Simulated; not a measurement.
# Mn2Sb2, PBE0: a self-consistent calculation at fixed positions

Program: an electronic-structure code (development build), plane waves with its own PAW datasets. The cell is strained, with displaced atoms. It was generated, and needn't be a real material.

## Input

Lengths are in Å, energies in eV and positions fractional. Keys for the starting density, mixing and convergence are left out.

```yaml
crystal:
  lattice:
    - [2.092139, 3.614319, 0.006781]
    - [-2.087914, 3.61188, -0.000652]
    - [0.010434, 0.004968, 5.857129]
  atoms:
    - { symbol: Mn, position: [0.071555, 3.0e-06, 0.002646], spin: 4.5 }
    - { symbol: Mn, position: [0.087985, 0.065485, 0.498952], spin: 4.5 }
    - { symbol: Sb, position: [0.387058, 0.286545, 0.252283], spin: 0.0 }
    - { symbol: Sb, position: [0.65527, 0.667451, 0.735349], spin: 0.0 }
kpoints:
  mp_grid: { grid: [5, 5, 3], shift: [0, 0, 0] }
magnetization:
  spin_polarized: true
scf:
  occupations: { method: fermi_dirac, width: 0.0436 }
hamiltonian:
  pseudopotentials: { kind: paw }
  xc: pbe0
basis:
  ecutwfc: 420
```

## Result

- Free energy: -20771.9663 eV per cell, -5192.9916 eV per atom (its zero depends on the PAW datasets)
- Energy extrapolated to zero smearing: -20771.9661 eV per cell
- Valence electrons: 60
- k-points at the start of the run: 38
- Spin: collinear
- Total spin moment of the cell: about 7.9 μB

Electrons near each atom are the smooth valence density's integral over a sphere (radii in Å: Mn 1.40, Sb 1.40). The spheres may overlap, only waves up to 11 Å⁻¹ are summed, and the values aren't ionic charges. The spin moments are the program's own, from other spheres that don't overlap.

| Atom | Electrons | Spin moment, μB |
|---|---|---|
| Mn 1 | 14.09 | 4.17 |
| Mn 2 | 14.36 | 3.88 |
| Sb 3 | 13.30 | -0.13 |
| Sb 4 | 13.27 | -0.17 |

Long-wave Fourier components of the smooth valence density, as its integral over the cell times exp(-iG·r), in electrons:

| h k l | d, Å | Re | Im |
|---|---|---|---|
| 0 0 1 | 5.857 | -1.37 | -0.37 |
| 1 0 0 | 3.620 | 6.47 | -9.18 |
| 0 1 0 | 3.616 | 14.4 | -5.65 |
| 1 1 0 | 3.613 | 7.47 | -14.5 |
| 1 0 1 | 3.085 | -12.4 | 1.96 |
| 0 1 -1 | 3.080 | 18.0 | 6.27 |
| 1 1 1 | 3.077 | 19.9 | 4.75 |
| 0 1 1 | 3.074 | -15.4 | 0.97 |
| 1 0 -1 | 3.074 | 14.5 | -1.22 |
| 1 1 -1 | 3.073 | -12.1 | 4.69 |
| 0 0 2 | 2.929 | 3.04 | -1.55 |
| 1 0 2 | 2.281 | 24.8 | -8.88 |
| 0 1 -2 | 2.278 | 19.7 | -3.00 |
| 1 1 2 | 2.277 | 17.1 | -10.5 |

This state isn't known to be the ground state.
